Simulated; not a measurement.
# Si2Re, PBE: a self-consistent calculation at fixed positions

Program: an electronic-structure code (development build), plane waves with its own PAW datasets. The cell matches entry 1534882 of the Crystallography Open Database, at 0.992 times its volume per atom.

## Input

Lengths are in Å, energies in eV and positions fractional. Keys for the starting density, mixing and convergence are left out.

```yaml
crystal:
  lattice:
    - [0.0, 3.135095, 0.0]
    - [3.11914, 0.0, 0.0]
    - [1.55957, 1.567547, -3.827628]
  atoms:
    - { symbol: Si, position: [0.339, 0.339, 0.322] }
    - { symbol: Si, position: [0.661, 0.661, 0.678] }
    - { symbol: Re, position: [0.0, 0.0, 0.0] }
kpoints:
  mp_grid: { grid: [6, 6, 5], shift: [0.0, 0.5, 0.5] }
magnetization:
  spin_polarized: false
scf:
  occupations: { method: fermi_dirac }
  lower_state_search: "off"
hamiltonian:
  pseudopotentials: { kind: paw }
  xc: pbe
basis:
  ecutwfc: 420
```

## Result

- Free energy: -12140.0393 eV per cell, -4046.6798 eV per atom (its zero depends on the PAW datasets)
- Energy extrapolated to zero smearing: -12140.0147 eV per cell
- Valence electrons: 23
- k-points at the start of the run: 90
- Spin: not polarised

Electrons near each atom are the smooth valence density's integral over a sphere (radii in Å: Si 1.40, Re 1.40). The spheres may overlap, only waves up to 11 Å⁻¹ are summed, and the values aren't ionic charges.

| Atom | Electrons |
|---|---|
| Si 1 | 4.11 |
| Si 2 | 4.11 |
| Re 3 | 14.18 |

Long-wave Fourier components of the smooth valence density, as its integral over the cell times exp(-iG·r), in electrons:

| h k l | d, Å | Re | Im |
|---|---|---|---|
| 0 0 1 | 3.828 | 8.64 | 0.00 |
| 1 0 1 | 2.901 | 6.94 | 0.00 |
| 1 0 0 | 2.901 | 6.95 | 0.00 |
| 0 1 0 | 2.889 | 6.92 | 0.00 |
| 0 1 1 | 2.889 | 6.92 | 0.00 |
| 1 1 1 | 2.211 | 5.91 | 0.00 |
| 1 -1 0 | 2.211 | 5.91 | 0.00 |
| 1 0 2 | 1.979 | 4.39 | 0.00 |
| 1 0 -1 | 1.979 | 4.39 | 0.00 |
| 0 1 2 | 1.975 | 4.37 | 0.00 |
| 0 1 -1 | 1.975 | 4.37 | 0.00 |
| 1 1 0 | 1.915 | 4.15 | 0.00 |
| 1 1 2 | 1.915 | 4.15 | 0.00 |
| 1 -1 1 | 1.915 | 4.15 | 0.00 |

This state isn't known to be the ground state.
